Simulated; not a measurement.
# Na4Ag4S4, r2SCAN: a self-consistent calculation at fixed positions

Program: an electronic-structure code (development build), plane waves with its own PAW datasets. The cell is a known structure type with other elements put in, at an estimated volume. It was generated, and needn't be a real material.

## Input

Lengths are in Å, energies in eV and positions fractional. Keys for the starting density, mixing and convergence are left out.

```yaml
crystal:
  lattice:
    - [0.0, 0.0, 4.913236]
    - [5.085236, -5.085236, 2.456618]
    - [5.085236, 5.085236, -2.456618]
  atoms:
    - { symbol: Na, position: [0.7615, 0.1615, 0.1615] }
    - { symbol: Na, position: [0.077, 0.1615, 0.8385] }
    - { symbol: Na, position: [0.7615, 0.8385, 0.8385] }
    - { symbol: Na, position: [0.4, 0.8385, 0.1615] }
    - { symbol: Ag, position: [0.0947, 0.5, 0.1894] }
    - { symbol: Ag, position: [0.4053, 0.1894, 0.5] }
    - { symbol: Ag, position: [0.4053, 0.5, 0.8106] }
    - { symbol: Ag, position: [0.0947, 0.8106, 0.5] }
    - { symbol: S, position: [0.2607, 0.806, 0.806] }
    - { symbol: S, position: [0.9333, 0.806, 0.194] }
    - { symbol: S, position: [0.2607, 0.194, 0.194] }
    - { symbol: S, position: [0.5453, 0.194, 0.806] }
kpoints:
  mp_grid: { grid: [4, 3, 3], shift: [0.0, 0.5, 0.5] }
magnetization:
  spin_polarized: false
scf:
  occupations: { method: fermi_dirac }
  lower_state_search: "off"
hamiltonian:
  pseudopotentials: { kind: paw }
  xc: r2scan
basis:
  ecutwfc: 500
```

## Result

- Free energy: -39999.2294 eV per cell, -3333.2691 eV per atom (its zero depends on the PAW datasets)
- Energy extrapolated to zero smearing: -39999.2294 eV per cell
- Valence electrons: 136
- k-points at the start of the run: 14
- Spin: not polarised

Electrons near each atom are the smooth valence density's integral over a sphere (radii in Å: Na 1.40, Ag 1.40, S 1.32). The spheres may overlap, only waves up to 11 Å⁻¹ are summed, and the values aren't ionic charges.

| Atom | Electrons |
|---|---|
| Na 1 | 8.58 |
| Na 2 | 8.58 |
| Na 3 | 8.58 |
| Na 4 | 8.58 |
| Ag 5 | 18.39 |
| Ag 6 | 18.39 |
| Ag 7 | 18.39 |
| Ag 8 | 18.39 |
| S 9 | 5.78 |
| S 10 | 5.78 |
| S 11 | 5.78 |
| S 12 | 5.78 |

Long-wave Fourier components of the smooth valence density, as the integral over the cell of the density times exp(-iG·r), in electrons:

| h k l | d, Å | Re | Im |
|---|---|---|---|
| 0 0 1 | 7.192 | 2.96 | 0.00 |
| 0 1 0 | 7.192 | 2.96 | 0.00 |
| 0 1 1 | 5.085 | -13.2 | 0.00 |
| 0 1 -1 | 5.085 | -13.2 | 0.00 |
| 1 0 0 | 4.424 | 0.90 | -33.3 |
| 1 0 -1 | 4.424 | 0.90 | 33.3 |
| 1 1 0 | 4.424 | 0.90 | 33.3 |
| 1 1 -1 | 4.424 | 0.90 | -33.3 |
| 0 0 2 | 3.596 | -15.4 | 0.00 |
| 0 2 0 | 3.596 | -15.4 | 0.00 |
| 1 0 1 | 3.338 | 0.26 | -4.87 |
| 1 0 -2 | 3.338 | 0.26 | 4.87 |
| 1 1 1 | 3.338 | 0.26 | 4.87 |
| 1 1 -2 | 3.338 | 0.26 | -4.87 |

This state isn't known to be the ground state.
